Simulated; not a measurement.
# Hg2Nd, a composed functional: a self-consistent calculation at fixed positions

Program: an electronic-structure code (development build), plane waves with its own PAW datasets. The cell is strained, with displaced atoms. It was generated, and needn't be a real material.

## Input

Lengths are in Å, energies in eV and positions fractional. Keys for the starting density, mixing and convergence are left out.

```yaml
crystal:
  lattice:
    - [4.979952, 0.035652, -0.041308]
    - [-2.4591, 4.325744, 0.015673]
    - [-0.02965, -0.004128, 3.617221]
  atoms:
    - { symbol: Hg, position: [0.338876, 0.652233, 0.458102] }
    - { symbol: Hg, position: [0.663407, 0.315407, 0.549695] }
    - { symbol: Nd, position: [0.010166, 0.001846, 0.004856] }
kpoints:
  mp_grid: { grid: [4, 4, 5], shift: [0.5, 0.0, 0.5] }
magnetization:
  spin_polarized: false
scf:
  occupations: { method: fermi_dirac }
  lower_state_search: "off"
hamiltonian:
  pseudopotentials: { kind: paw }
  xc: { exchange: { rpw86: 0.54, pbe: 0.46 }, correlation: lda }
basis:
  ecutwfc: 420
```

## Result

- Free energy: -35334.9597 eV per cell, -11778.3199 eV per atom (its zero depends on the PAW datasets)
- Energy extrapolated to zero smearing: -35334.7011 eV per cell
- Valence electrons: 54
- k-points at the start of the run: 40
- Spin: not polarised

Electrons near each atom are the smooth valence density's integral over a sphere (radii in Å: Hg 1.40, Nd 1.40). The spheres may overlap, only waves up to 11 Å⁻¹ are summed, and the values aren't ionic charges.

| Atom | Electrons |
|---|---|
| Hg 1 | 18.71 |
| Hg 2 | 18.71 |
| Nd 3 | 11.54 |

Long-wave Fourier components of the smooth valence density, as its integral over the cell times exp(-iG·r), in electrons:

| h k l | d, Å | Re | Im |
|---|---|---|---|
| 1 0 0 | 4.346 | -7.21 | -0.48 |
| 0 1 0 | 4.343 | -6.07 | -1.69 |
| 1 -1 0 | 4.293 | -5.92 | 1.18 |
| 0 0 1 | 3.617 | -19.5 | 0.43 |
| 1 0 -1 | 2.801 | 23.6 | 0.11 |
| 1 -1 -1 | 2.784 | 11.0 | -0.56 |
| 0 1 -1 | 2.782 | 11.1 | 0.77 |
| 0 1 1 | 2.776 | 22.7 | 1.05 |
| 1 0 1 | 2.759 | 11.9 | -0.74 |
| 1 -1 1 | 2.748 | 22.2 | -2.68 |
| 1 1 0 | 2.519 | 26.1 | 1.60 |
| 2 -1 0 | 2.490 | 25.6 | -2.99 |
| 1 -2 0 | 2.488 | 25.4 | -4.54 |
| 2 0 0 | 2.173 | -4.00 | -0.39 |

A later search on this cell and these settings reached a state 8.0 meV per atom lower, so the state above isn't the ground state.
